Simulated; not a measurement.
# Cr2COBr2, PBE0: a self-consistent calculation at fixed positions

Program: an electronic-structure code (development build), plane waves with its own PAW datasets. The cell is a crystal's, with a point defect. It was generated, and needn't be a real material.

## Input

Lengths are in Å, energies in eV and positions fractional. Keys for the starting density, mixing and convergence are left out.

```yaml
crystal:
  lattice:
    - [4.031915, 0.02534, -0.036651]
    - [0.021201, 3.181223, -0.025039]
    - [-0.079318, -0.064768, 8.850285]
  atoms:
    - { symbol: Cr, position: [0.251879, 0.240927, 0.093873], spin: 3.0 }
    - { symbol: Cr, position: [0.731626, 0.753372, 0.892674], spin: 3.0 }
    - { symbol: C, position: [0.268933, 0.775398, 0.97331], spin: 0.0 }
    - { symbol: O, position: [0.743631, 0.25802, 0.043238], spin: 0.0 }
    - { symbol: Br, position: [0.241537, 0.763009, 0.301198], spin: 0.0 }
    - { symbol: Br, position: [0.7356, 0.249281, 0.675514], spin: 0.0 }
kpoints:
  mp_grid: { grid: [3, 3, 1], shift: [0, 0, 0] }
magnetization:
  spin_polarized: true
scf:
  occupations: { method: gaussian, width: 0.0139 }
hamiltonian:
  pseudopotentials: { kind: paw }
  xc: pbe0
total_charge: -1
basis:
  ecutwfc: 420
```

## Result

The hybrid ran on the mesh above. Its free energy and density were then corrected to a 5×6×2 mesh, by adding the change that a PBE run showed between the two meshes.

- Free energy: -13136.1944 eV per cell, -2189.3657 eV per atom (its zero depends on the PAW datasets)
- Valence electrons: 53
- k-points at the start of the run: 5
- Spin: collinear
- Total spin moment of the cell: about 5.0 μB

Electrons near each atom are the smooth valence density's integral over a sphere (radii in Å: Cr 1.40, C 1.06, O 0.95, Br 1.40). The spheres may overlap, only waves up to 11 Å⁻¹ are summed, and the values aren't ionic charges. The spin moments are the program's own, from other spheres that don't overlap.

| Atom | Electrons | Spin moment, μB |
|---|---|---|
| Cr 1 | 14.19 | 2.10 |
| Cr 2 | 13.62 | 2.62 |
| C 3 | 3.97 | -0.53 |
| O 4 | 5.75 | -0.05 |
| Br 5 | 6.34 | 0.01 |
| Br 6 | 6.28 | -0.02 |

Long-wave Fourier components of the smooth valence density, as its integral over the cell times exp(-iG·r), in electrons:

| h k l | d, Å | Re | Im |
|---|---|---|---|
| 0 0 1 | 8.848 | 25.8 | -0.41 |
| 0 0 2 | 4.424 | 7.89 | -2.03 |
| 1 0 0 | 4.031 | -2.13 | 1.88 |
| 1 0 -1 | 3.693 | 16.1 | 2.00 |
| 1 0 1 | 3.644 | -18.9 | -0.41 |
| 0 1 0 | 3.181 | 1.23 | -2.06 |
| 0 1 -1 | 3.008 | 7.92 | -1.74 |
| 1 0 -2 | 3.007 | 9.82 | 1.24 |
| 0 1 1 | 2.979 | -6.57 | -2.28 |
| 1 0 2 | 2.954 | -11.2 | -0.13 |
| 0 0 3 | 2.950 | 4.47 | -1.67 |
| 0 1 -2 | 2.601 | 22.0 | -3.38 |
| 0 1 2 | 2.564 | -21.2 | -3.28 |
| 1 1 0 | 2.513 | -6.83 | -1.65 |

This state isn't known to be the ground state. A hybrid can settle in a wrong state on a partly filled d or f shell, so these values are doubtful.
